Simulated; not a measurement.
# BrO3Ho, r2SCAN: a self-consistent calculation at fixed positions

Program: an electronic-structure code (development build), plane waves with its own PAW datasets. The cell is a known structure type with other elements put in, then strained and with its atoms displaced. It was generated, and needn't be a real material.

## Input

Lengths are in Å, energies in eV and positions fractional. Keys for the starting density, mixing and convergence are left out.

```yaml
crystal:
  lattice:
    - [2.97119, 1.717925, 2.49601]
    - [-3.001708, 1.738878, 2.518117]
    - [0.002886, -3.491611, 2.531173]
  atoms:
    - { symbol: Br, position: [0.516434, 0.491466, 0.490004] }
    - { symbol: O, position: [0.545333, 0.111208, 0.533965] }
    - { symbol: O, position: [0.535817, 0.55787, 0.092241] }
    - { symbol: O, position: [0.123045, 0.540494, 0.544448] }
    - { symbol: Ho, position: [0.003181, 0.016169, 0.013776] }
kpoints:
  mp_grid: { grid: [4, 4, 4], shift: [0.0, 0.5, 0.0] }
magnetization:
  spin_polarized: false
scf:
  occupations: { method: gaussian, width: 0.0433 }
  lower_state_search: standard
hamiltonian:
  pseudopotentials: { kind: paw }
  xc: r2scan
basis:
  ecutwfc: 500
```

## Result

- Free energy: -15820.6336 eV per cell, -3164.1267 eV per atom (its zero depends on the PAW datasets)
- Energy extrapolated to zero smearing: -15820.6046 eV per cell
- Valence electrons: 46
- k-points at the start of the run: 32
- Spin: not polarised

Electrons near each atom are the smooth valence density's integral over a sphere (radii in Å: Br 1.40, O 0.95, Ho 1.40). The spheres may overlap, only waves up to 11 Å⁻¹ are summed, and the values aren't ionic charges.

| Atom | Electrons |
|---|---|
| Br 1 | 8.15 |
| O 2 | 5.80 |
| O 3 | 5.71 |
| O 4 | 5.75 |
| Ho 5 | 18.79 |

Long-wave Fourier components of the smooth valence density, as its integral over the cell times exp(-iG·r), in electrons:

| h k l | d, Å | Re | Im |
|---|---|---|---|
| 0 0 1 | 4.311 | 6.41 | -1.92 |
| 0 1 0 | 4.285 | 6.10 | -1.96 |
| 1 0 0 | 4.242 | 5.85 | -0.82 |
| 0 1 1 | 3.063 | 14.7 | 2.54 |
| 1 0 1 | 3.051 | 14.9 | 3.31 |
| 1 1 0 | 3.044 | 15.2 | 3.14 |
| 0 1 -1 | 3.016 | 12.4 | 1.03 |
| 1 0 -1 | 2.998 | 12.4 | 0.74 |
| 1 -1 0 | 2.986 | 12.5 | 1.74 |
| 1 1 1 | 2.515 | 14.1 | -13.3 |
| 1 1 -1 | 2.459 | 19.6 | -5.47 |
| 1 -1 1 | 2.457 | 20.1 | -3.42 |
| 1 -1 -1 | 2.453 | 19.8 | 6.14 |
| 0 0 2 | 2.156 | 18.4 | -7.95 |

This state isn't known to be the ground state.
